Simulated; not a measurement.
# C2V6P2, PBE: a self-consistent calculation at fixed positions

Program: an electronic-structure code (development build), plane waves with its own PAW datasets. The cell is a known structure type with other elements put in, at an estimated volume. It was generated, and needn't be a real material.

## Input

Lengths are in Å, energies in eV and positions fractional. Keys for the starting density, mixing and convergence are left out.

```yaml
crystal:
  lattice:
    - [3.115083, 0.0, 0.0]
    - [1.557542, -5.049064, 0.0]
    - [0.0, 0.0, -7.667208]
  atoms:
    - { symbol: C, position: [0.5, 0.0, 0.0] }
    - { symbol: C, position: [0.5, 0.0, 0.5] }
    - { symbol: V, position: [0.1283, 0.7434, 0.948] }
    - { symbol: V, position: [0.8717, 0.2566, 0.448] }
    - { symbol: V, position: [0.8717, 0.2566, 0.052] }
    - { symbol: V, position: [0.1283, 0.7434, 0.552] }
    - { symbol: P, position: [0.756, 0.488, 0.75] }
    - { symbol: P, position: [0.244, 0.512, 0.25] }
    - { symbol: V, position: [0.452, 0.096, 0.75] }
    - { symbol: V, position: [0.548, 0.904, 0.25] }
kpoints:
  mp_grid: { grid: [6, 4, 3], shift: [0.5, 0.5, 0.0] }
magnetization:
  spin_polarized: false
scf:
  occupations: { method: fermi_dirac }
  lower_state_search: "off"
hamiltonian:
  pseudopotentials: { kind: paw }
  xc: pbe
basis:
  ecutwfc: 420
```

## Result

- Free energy: -19494.6081 eV per cell, -1949.4608 eV per atom (its zero depends on the PAW datasets)
- Energy extrapolated to zero smearing: -19494.4633 eV per cell
- Valence electrons: 96
- k-points at the start of the run: 24
- Spin: not polarised

Electrons near each atom are the smooth valence density's integral over a sphere (radii in Å: C 1.06, V 1.40, P 1.39). The spheres may overlap, only waves up to 11 Å⁻¹ are summed, and the values aren't ionic charges.

| Atom | Electrons |
|---|---|
| C 1 | 4.14 |
| C 2 | 4.14 |
| V 3 | 12.58 |
| V 4 | 12.58 |
| V 5 | 12.58 |
| V 6 | 12.58 |
| P 7 | 4.88 |
| P 8 | 4.88 |
| V 9 | 12.72 |
| V 10 | 12.72 |

Long-wave Fourier components of the smooth valence density, as its integral over the cell times exp(-iG·r), in electrons:

| h k l | d, Å | Re | Im |
|---|---|---|---|
| 0 1 0 | 5.049 | 16.0 | 0.00 |
| 0 1 1 | 4.217 | -1.08 | 0.00 |
| 0 1 -1 | 4.217 | 1.08 | 0.00 |
| 0 0 2 | 3.834 | 11.9 | 0.00 |
| 0 1 2 | 3.053 | -6.47 | 0.00 |
| 0 1 -2 | 3.053 | -6.47 | 0.00 |
| 1 0 0 | 2.977 | 2.62 | 0.00 |
| 1 1 0 | 2.977 | 2.62 | 0.00 |
| 1 0 1 | 2.775 | 8.99 | 0.00 |
| 1 0 -1 | 2.775 | -8.99 | 0.00 |
| 1 1 1 | 2.775 | -8.99 | 0.00 |
| 1 1 -1 | 2.775 | 8.99 | 0.00 |
| 0 2 0 | 2.525 | -17.6 | 0.00 |
| 0 2 1 | 2.398 | 13.3 | 0.00 |

This state isn't known to be the ground state.
